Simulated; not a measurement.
# COH4, revPBE0: a self-consistent calculation at fixed positions

Program: an electronic-structure code (development build), plane waves with its own PAW datasets. The system is an isolated atom, molecule or cluster in a periodic box.

## Input

Lengths are in Å, energies in eV and positions fractional. Keys for the starting density, mixing and convergence are left out.

```yaml
crystal:
  lattice:
    - [14.155254, 0.0, 0.0]
    - [0.0, 13.944924, 0.0]
    - [0.0, 0.0, 13.651336]
  atoms:
    - { symbol: C, position: [0.53000224, 0.499622397, 0.509538106] }
    - { symbol: O, position: [0.454132283, 0.575625681, 0.505780088] }
    - { symbol: H, position: [0.581931384, 0.515554116, 0.550930143] }
    - { symbol: H, position: [0.559634697, 0.493939314, 0.433500981] }
    - { symbol: H, position: [0.496814659, 0.424374319, 0.518409747] }
    - { symbol: H, position: [0.418068616, 0.561762258, 0.566499019] }
kpoints:
  mp_grid: { grid: [1, 1, 1], shift: [0, 0, 0] }
magnetization:
  spin_polarized: false
scf:
  occupations: { method: fermi_dirac }
hamiltonian:
  pseudopotentials: { kind: paw }
  xc: revpbe0
basis:
  ecutwfc: 420
```

## Result

- Free energy: -883.4417 eV per cell, -147.2403 eV per atom (its zero depends on the PAW datasets)
- Valence electrons: 14
- k-points at the start of the run: 1
- Spin: not polarised

Electrons near each atom are the smooth valence density's integral over a sphere (radii in Å: C 1.06, O 0.95, H 0.66). The spheres may overlap, only waves up to 11 Å⁻¹ are summed, and the values aren't ionic charges.

| Atom | Electrons |
|---|---|
| C 1 | 4.62 |
| O 2 | 5.87 |
| H 3 | 1.08 |
| H 4 | 0.85 |
| H 5 | 0.81 |
| H 6 | 1.00 |

Long-wave Fourier components of the smooth valence density, as its integral over the cell times exp(-iG·r), in electrons:

| h k l | d, Å | Re | Im |
|---|---|---|---|
| 1 0 0 | 14.155 | -13.1 | -0.65 |
| 0 1 0 | 13.945 | -12.8 | 2.78 |
| 0 0 1 | 13.651 | -13.5 | 0.76 |
| 1 1 0 | 9.934 | 12.9 | -2.16 |
| 1 -1 0 | 9.934 | 11.1 | 3.00 |
| 1 0 1 | 9.826 | 12.8 | -0.03 |
| 1 0 -1 | 9.826 | 12.5 | 1.36 |
| 0 1 1 | 9.755 | 12.2 | -3.39 |
| 0 1 -1 | 9.755 | 12.6 | -2.02 |
| 1 1 1 | 8.032 | -12.4 | 2.75 |
| 1 1 -1 | 8.032 | -12.5 | 1.39 |
| 1 -1 1 | 8.032 | -11.0 | -2.38 |
| 1 -1 -1 | 8.032 | -10.4 | -3.52 |
| 2 0 0 | 7.078 | 10.7 | 1.21 |

This state isn't known to be the ground state.
